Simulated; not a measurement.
# CrCaF6, r2SCAN +U: a self-consistent calculation at fixed positions

Program: an electronic-structure code (development build), plane waves with its own PAW datasets. The cell is strained, with displaced atoms. It was generated, and needn't be a real material.

## Input

Lengths are in Å, energies in eV and positions fractional. Keys for the starting density, mixing and convergence are left out.

```yaml
crystal:
  lattice:
    - [2.704239, 4.678439, 0.002373]
    - [-2.713595, 4.683841, 0.007592]
    - [-0.001496, -3.115673, 4.782487]
  atoms:
    - { symbol: Cr, position: [0.005689, 0.993477, 0.957577] }
    - { symbol: Ca, position: [0.485607, 0.538769, 0.48262] }
    - { symbol: F, position: [0.211467, 0.59647, 0.753477] }
    - { symbol: F, position: [0.942067, 0.21939, 0.799276] }
    - { symbol: F, position: [0.627412, 0.955482, 0.786934] }
    - { symbol: F, position: [0.782292, 0.349954, 0.205487] }
    - { symbol: F, position: [0.115966, 0.7985, 0.273284] }
    - { symbol: F, position: [0.377069, 0.095267, 0.265221] }
kpoints:
  mp_grid: { grid: [4, 4, 4], shift: [0.5, 0.5, 0.5] }
magnetization:
  spin_polarized: true
scf:
  occupations: { method: gaussian, width: 0.0472 }
hamiltonian:
  pseudopotentials: { kind: paw }
  xc: r2scan
  hubbard:
    projectors: all-electron-ortho-atomic
    sites: [{ species: Cr, l: d, u_eff: 2.47 }]
basis:
  ecutwfc: 500
```

## Result

- Free energy: -10068.2727 eV per cell, -1258.5341 eV per atom (its zero depends on the PAW datasets)
- Energy extrapolated to zero smearing: -10068.2727 eV per cell
- Valence electrons: 66
- k-points at the start of the run: 32
- Spin: collinear
- Total spin moment of the cell: about 2.0 μB

Electrons near each atom are the smooth valence density's integral over a sphere (radii in Å: Cr 1.40, Ca 1.40, F 0.96). The spheres may overlap, only waves up to 11 Å⁻¹ are summed, and the values aren't ionic charges. The spin moments are the program's own, from other spheres that don't overlap.

| Atom | Electrons | Spin moment, μB |
|---|---|---|
| Cr 1 | 14.30 | 1.59 |
| Ca 2 | 8.58 | 0.00 |
| F 3 | 6.69 | -0.02 |
| F 4 | 6.78 | -0.01 |
| F 5 | 6.72 | -0.01 |
| F 6 | 6.70 | -0.03 |
| F 7 | 6.74 | -0.02 |
| F 8 | 6.68 | -0.02 |

Eigenvalues of the Hubbard occupation matrices (spin up; spin down):

- Cr 1 3d: 0.29 0.33 0.35 0.96 0.97; 0.12 0.13 0.17 0.26 0.27

Long-wave Fourier components of the smooth valence density, as its integral over the cell times exp(-iG·r), in electrons:

| h k l | d, Å | Re | Im |
|---|---|---|---|
| 0 0 1 | 4.786 | 7.22 | 1.74 |
| 0 1 0 | 4.465 | 9.48 | -1.29 |
| 1 0 0 | 4.453 | 8.18 | -2.89 |
| 1 1 -1 | 4.448 | 10.7 | -0.15 |
| 1 1 0 | 3.925 | 20.4 | 0.24 |
| 1 0 -1 | 3.925 | 20.3 | -0.30 |
| 0 1 -1 | 3.923 | 18.1 | -6.30 |
| 0 1 1 | 2.855 | 11.9 | -2.31 |
| 1 0 1 | 2.849 | 11.9 | 7.98 |
| 1 1 -2 | 2.845 | 11.8 | -6.59 |
| 1 -1 0 | 2.709 | -1.80 | 2.16 |
| 1 2 -1 | 2.707 | -2.06 | -4.43 |
| 2 1 -1 | 2.702 | 0.77 | -2.91 |
| 1 1 1 | 2.450 | -1.28 | -1.90 |

This state isn't known to be the ground state.
